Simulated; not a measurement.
# Cs2Pt3S4, r2SCAN: a self-consistent calculation at fixed positions

Program: an electronic-structure code (development build), plane waves with its own PAW datasets. The cell is a known structure type with other elements put in, then strained and with its atoms displaced. It was generated, and needn't be a real material.

## Input

Lengths are in Å, energies in eV and positions fractional. Keys for the starting density, mixing and convergence are left out.

```yaml
crystal:
  lattice:
    - [-3.04273, 5.524453, -0.12628]
    - [3.308139, 0.001517, 6.828226]
    - [3.21435, 5.62562, 0.046297]
  atoms:
    - { symbol: Cs, position: [0.294399, 0.675599, 0.665932] }
    - { symbol: Cs, position: [0.662325, 0.316257, 0.333738] }
    - { symbol: Pt, position: [0.037477, 0.012921, 0.968771] }
    - { symbol: S, position: [0.290793, 0.257939, 0.080275] }
    - { symbol: S, position: [0.965462, 0.274118, 0.696187] }
    - { symbol: S, position: [0.720411, 0.735341, 0.962614] }
    - { symbol: S, position: [0.003765, 0.792696, 0.32213] }
    - { symbol: Pt, position: [0.97895, 0.038433, 0.457767] }
    - { symbol: Pt, position: [0.462604, 0.012576, 0.953202] }
kpoints:
  mp_grid: { grid: [4, 3, 4], shift: [0.5, 0.0, 0.5] }
magnetization:
  spin_polarized: false
scf:
  occupations: { method: fermi_dirac }
  lower_state_search: "off"
hamiltonian:
  pseudopotentials: { kind: paw }
  xc: r2scan
basis:
  ecutwfc: 500
```

## Result

- Free energy: -52609.5021 eV per cell, -5845.5002 eV per atom (its zero depends on the PAW datasets)
- Energy extrapolated to zero smearing: -52609.4769 eV per cell
- Valence electrons: 96
- k-points at the start of the run: 24
- Spin: not polarised

Electrons near each atom are the smooth valence density's integral over a sphere (radii in Å: Cs 1.40, Pt 1.40, S 1.32). The spheres may overlap, only waves up to 11 Å⁻¹ are summed, and the values aren't ionic charges.

| Atom | Electrons |
|---|---|
| Cs 1 | 6.71 |
| Cs 2 | 6.71 |
| Pt 3 | 16.93 |
| S 4 | 5.64 |
| S 5 | 5.21 |
| S 6 | 5.13 |
| S 7 | 5.54 |
| Pt 8 | 17.30 |
| Pt 9 | 16.93 |

Long-wave Fourier components of the smooth valence density, as the integral over the cell of the density times exp(-iG·r), in electrons:

| h k l | d, Å | Re | Im |
|---|---|---|---|
| 0 1 0 | 6.734 | 41.8 | -6.71 |
| 1 0 1 | 5.572 | -9.56 | -11.8 |
| 0 1 1 | 5.187 | 11.9 | 2.78 |
| 1 -1 0 | 5.090 | 15.1 | -2.95 |
| 0 0 1 | 5.042 | 13.5 | 2.46 |
| 1 0 0 | 4.902 | 16.7 | -4.59 |
| 1 -1 1 | 4.327 | -11.8 | -19.2 |
| 1 1 1 | 4.260 | -17.1 | -11.0 |
| 0 2 1 | 3.555 | 17.5 | 4.24 |
| 1 -2 0 | 3.542 | 13.4 | -1.29 |
| 0 1 -1 | 3.417 | 15.7 | -0.39 |
| 0 2 0 | 3.367 | 17.8 | -7.43 |
| 1 1 0 | 3.357 | 13.7 | -5.87 |
| 1 1 2 | 3.160 | 3.07 | -0.73 |

This state isn't known to be the ground state.
